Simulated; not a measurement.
# Yb4In2Ge4, PBE +U: a self-consistent calculation at fixed positions

Program: an electronic-structure code (development build), plane waves with its own PAW datasets. The cell is strained, with displaced atoms. It was generated, and needn't be a real material.

## Input

Lengths are in Å, energies in eV and positions fractional. Keys for the starting density, mixing and convergence are left out.

```yaml
crystal:
  lattice:
    - [7.148225, -0.001058, -6.0e-06]
    - [-0.001058, 7.144514, -0.001219]
    - [-3.0e-06, -0.000729, 4.273628]
  atoms:
    - { symbol: Yb, position: [0.191935, 0.699209, 0.453573] }
    - { symbol: Yb, position: [0.394068, 0.178212, 0.495815] }
    - { symbol: Yb, position: [0.840351, 0.311546, 0.506778] }
    - { symbol: Yb, position: [0.704241, 0.813674, 0.534478] }
    - { symbol: In, position: [0.01178, 0.029516, 0.934583] }
    - { symbol: In, position: [0.487343, 0.488339, 0.997306] }
    - { symbol: Ge, position: [0.360218, 0.849582, 0.970504] }
    - { symbol: Ge, position: [0.127036, 0.36898, 0.973714] }
    - { symbol: Ge, position: [0.596197, 0.109885, 0.964851] }
    - { symbol: Ge, position: [0.843695, 0.627576, 0.106838] }
kpoints:
  mp_grid: { grid: [3, 3, 4], shift: [0.0, 0.5, 0.0] }
magnetization:
  spin_polarized: true
scf:
  occupations: { method: fermi_dirac }
hamiltonian:
  pseudopotentials: { kind: paw }
  xc: pbe
  hubbard:
    projectors: all-electron-ortho-atomic
    sites: [{ species: Yb, l: f, u: 5.16, j: 0.55 }]
basis:
  ecutwfc: 420
```

## Result

- Free energy: -83556.5872 eV per cell, -8355.6587 eV per atom (its zero depends on the PAW datasets)
- Energy extrapolated to zero smearing: -83556.5078 eV per cell
- Valence electrons: 178
- k-points at the start of the run: 19
- Spin: collinear, with every site's spin moment under 0.01 μB

Electrons near each atom are the smooth valence density's integral over a sphere (radii in Å: Yb 1.40, In 1.40, Ge 1.40). The spheres may overlap, only waves up to 11 Å⁻¹ are summed, and the values aren't ionic charges.

| Atom | Electrons |
|---|---|
| Yb 1 | 22.27 |
| Yb 2 | 22.34 |
| Yb 3 | 22.21 |
| Yb 4 | 22.27 |
| In 5 | 11.58 |
| In 6 | 11.58 |
| Ge 7 | 13.22 |
| Ge 8 | 13.06 |
| Ge 9 | 13.25 |
| Ge 10 | 13.11 |

Long-wave Fourier components of the smooth valence density, as its integral over the cell times exp(-iG·r), in electrons:

| h k l | d, Å | Re | Im |
|---|---|---|---|
| 1 0 0 | 7.148 | -6.59 | 2.65 |
| 0 1 0 | 7.144 | 2.57 | 0.06 |
| 1 -1 0 | 5.054 | -20.6 | -3.03 |
| 1 1 0 | 5.053 | -14.9 | 3.94 |
| 0 0 1 | 4.274 | -15.6 | 2.32 |
| 0 1 -1 | 3.668 | -10.5 | -14.2 |
| 1 0 -1 | 3.668 | 1.72 | -4.45 |
| 1 0 1 | 3.668 | -3.06 | -13.5 |
| 0 1 1 | 3.667 | 6.22 | 10.8 |
| 2 0 0 | 3.574 | -17.4 | 11.9 |
| 0 2 0 | 3.572 | -37.2 | -1.63 |
| 1 -1 1 | 3.264 | 3.33 | 11.8 |
| 1 1 -1 | 3.263 | 3.78 | -9.30 |
| 1 -1 -1 | 3.263 | 26.1 | 1.70 |

This state isn't known to be the ground state.
